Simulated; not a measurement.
# Rb2Sc2O4, PBE: a self-consistent calculation at fixed positions

Program: an electronic-structure code (development build), plane waves with its own PAW datasets. The cell is a known structure type with other elements put in, at an estimated volume. It was generated, and needn't be a real material.

## Input

Lengths are in Å, energies in eV and positions fractional. Keys for the starting density, mixing and convergence are left out.

```yaml
crystal:
  lattice:
    - [1.899624, 3.290241, 0.0]
    - [-1.899624, 3.290241, 0.0]
    - [0.0, 0.0, 13.467947]
  atoms:
    - { symbol: Rb, position: [0.3333, 0.3334, 0.25] }
    - { symbol: Rb, position: [0.6666, 0.6667, 0.75] }
    - { symbol: Sc, position: [0.0, 0.0, 0.0] }
    - { symbol: Sc, position: [0.0, 0.0, 0.5] }
    - { symbol: O, position: [0.3333, 0.3334, 0.0895] }
    - { symbol: O, position: [0.6666, 0.6667, 0.5895] }
    - { symbol: O, position: [0.3333, 0.3334, 0.4105] }
    - { symbol: O, position: [0.6667, 0.6667, 0.9105] }
kpoints:
  mp_grid: { grid: [6, 6, 2], shift: [0.0, 0.0, 0.0] }
magnetization:
  spin_polarized: false
scf:
  occupations: { method: fermi_dirac }
  lower_state_search: "off"
hamiltonian:
  pseudopotentials: { kind: paw }
  xc: pbe
basis:
  ecutwfc: 420
```

## Result

- Free energy: -13078.5622 eV per cell, -1634.8203 eV per atom (its zero depends on the PAW datasets)
- Energy extrapolated to zero smearing: -13078.5570 eV per cell
- Valence electrons: 64
- k-points at the start of the run: 40
- Spin: not polarised

Electrons near each atom are the smooth valence density's integral over a sphere (radii in Å: Rb 1.40, Sc 1.40, O 0.95). The spheres may overlap, only waves up to 11 Å⁻¹ are summed, and the values aren't ionic charges.

| Atom | Electrons |
|---|---|
| Rb 1 | 7.78 |
| Rb 2 | 7.78 |
| Sc 3 | 9.09 |
| Sc 4 | 9.09 |
| O 5 | 5.57 |
| O 6 | 5.56 |
| O 7 | 5.56 |
| O 8 | 5.57 |

Long-wave Fourier components of the smooth valence density, as the integral over the cell of the density times exp(-iG·r), in electrons:

| h k l | d, Å | Re | Im |
|---|---|---|---|
| 0 0 2 | 6.734 | 14.2 | 0.00 |
| 0 0 4 | 3.367 | 10.8 | 0.00 |
| 0 1 0 | 3.290 | -1.26 | 0.00 |
| 1 0 0 | 3.290 | -1.26 | 0.00 |
| 1 1 0 | 3.290 | -1.26 | 0.00 |
| 0 1 1 | 3.196 | -16.7 | 0.01 |
| 0 1 -1 | 3.196 | 16.7 | -0.01 |
| 1 0 1 | 3.196 | -16.7 | 0.00 |
| 1 0 -1 | 3.196 | 16.7 | 0.01 |
| 1 1 1 | 3.196 | 16.7 | 0.00 |
| 1 1 -1 | 3.196 | -16.7 | 0.00 |
| 0 1 2 | 2.956 | 12.5 | 0.00 |
| 0 1 -2 | 2.956 | 12.5 | 0.00 |
| 1 0 2 | 2.956 | 12.5 | 0.00 |

This state isn't known to be the ground state.
